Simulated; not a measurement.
# P2O7Cu2, PBE: a self-consistent calculation at fixed positions

Program: an electronic-structure code (development build), plane waves with its own PAW datasets. The cell is a slab in vacuum. It was generated, and needn't be a real material.

## Input

Lengths are in Å, energies in eV and positions fractional. Keys for the starting density, mixing and convergence are left out.

```yaml
crystal:
  lattice:
    - [5.41645, 0.0, 0.0]
    - [-0.92512, -5.358868, 0.0]
    - [0.0, 0.0, 16.809593]
  atoms:
    - { symbol: P, position: [0.214255, 0.210992, 0.010454] }
    - { symbol: P, position: [0.988898, 0.996526, 0.223275] }
    - { symbol: O, position: [0.210182, 0.220159, 0.248329] }
    - { symbol: O, position: [0.101019, 0.407324, 0.059248] }
    - { symbol: O, position: [0.794078, 0.106562, 0.177659] }
    - { symbol: O, position: [0.103037, 0.802205, 0.17516] }
    - { symbol: O, position: [0.403704, 0.101358, 0.058251] }
    - { symbol: O, position: [0.537252, 0.541706, 0.191684] }
    - { symbol: O, position: [0.659316, 0.666449, 0.044449] }
    - { symbol: Cu, position: [0.782872, 0.417299, 0.117308] }
    - { symbol: Cu, position: [0.412101, 0.796063, 0.11901] }
kpoints:
  mp_grid: { grid: [4, 4, 1], shift: [0.0, 0.0, 0.0] }
magnetization:
  spin_polarized: false
scf:
  occupations: { method: fermi_dirac }
  lower_state_search: "off"
hamiltonian:
  pseudopotentials: { kind: paw }
  xc: pbe
basis:
  ecutwfc: 420
```

## Result

- Free energy: -18723.6367 eV per cell, -1702.1488 eV per atom (its zero depends on the PAW datasets)
- Energy extrapolated to zero smearing: -18723.5176 eV per cell
- Valence electrons: 90
- k-points at the start of the run: 10
- Spin: not polarised

Electrons near each atom are the smooth valence density's integral over a sphere (radii in Å: P 1.39, O 0.95, Cu 1.40). The spheres may overlap, only waves up to 11 Å⁻¹ are summed, and the values aren't ionic charges.

| Atom | Electrons |
|---|---|
| P 1 | 6.83 |
| P 2 | 7.94 |
| O 3 | 5.60 |
| O 4 | 5.80 |
| O 5 | 5.85 |
| O 6 | 5.82 |
| O 7 | 5.86 |
| O 8 | 5.32 |
| O 9 | 5.36 |
| Cu 10 | 18.57 |
| Cu 11 | 18.64 |

Long-wave Fourier components of the smooth valence density, as its integral over the cell times exp(-iG·r), in electrons:

| h k l | d, Å | Re | Im |
|---|---|---|---|
| 0 0 1 | 16.810 | 57.5 | -58.5 |
| 0 0 2 | 8.405 | -0.28 | -62.1 |
| 0 0 3 | 5.603 | -26.5 | -28.8 |
| 0 1 0 | 5.359 | -6.99 | 0.84 |
| 1 0 0 | 5.338 | -8.15 | 0.73 |
| 0 1 1 | 5.106 | -6.26 | 5.38 |
| 0 1 -1 | 5.106 | -9.64 | -0.17 |
| 1 0 1 | 5.087 | -7.21 | 5.91 |
| 1 0 -1 | 5.087 | -10.5 | -1.13 |
| 0 1 2 | 4.519 | 1.87 | 9.06 |
| 0 1 -2 | 4.519 | -14.0 | -8.46 |
| 1 0 2 | 4.506 | 1.45 | 10.1 |
| 1 0 -2 | 4.506 | -13.7 | -9.72 |
| 0 0 4 | 4.202 | -21.0 | -4.15 |

This state isn't known to be the ground state.
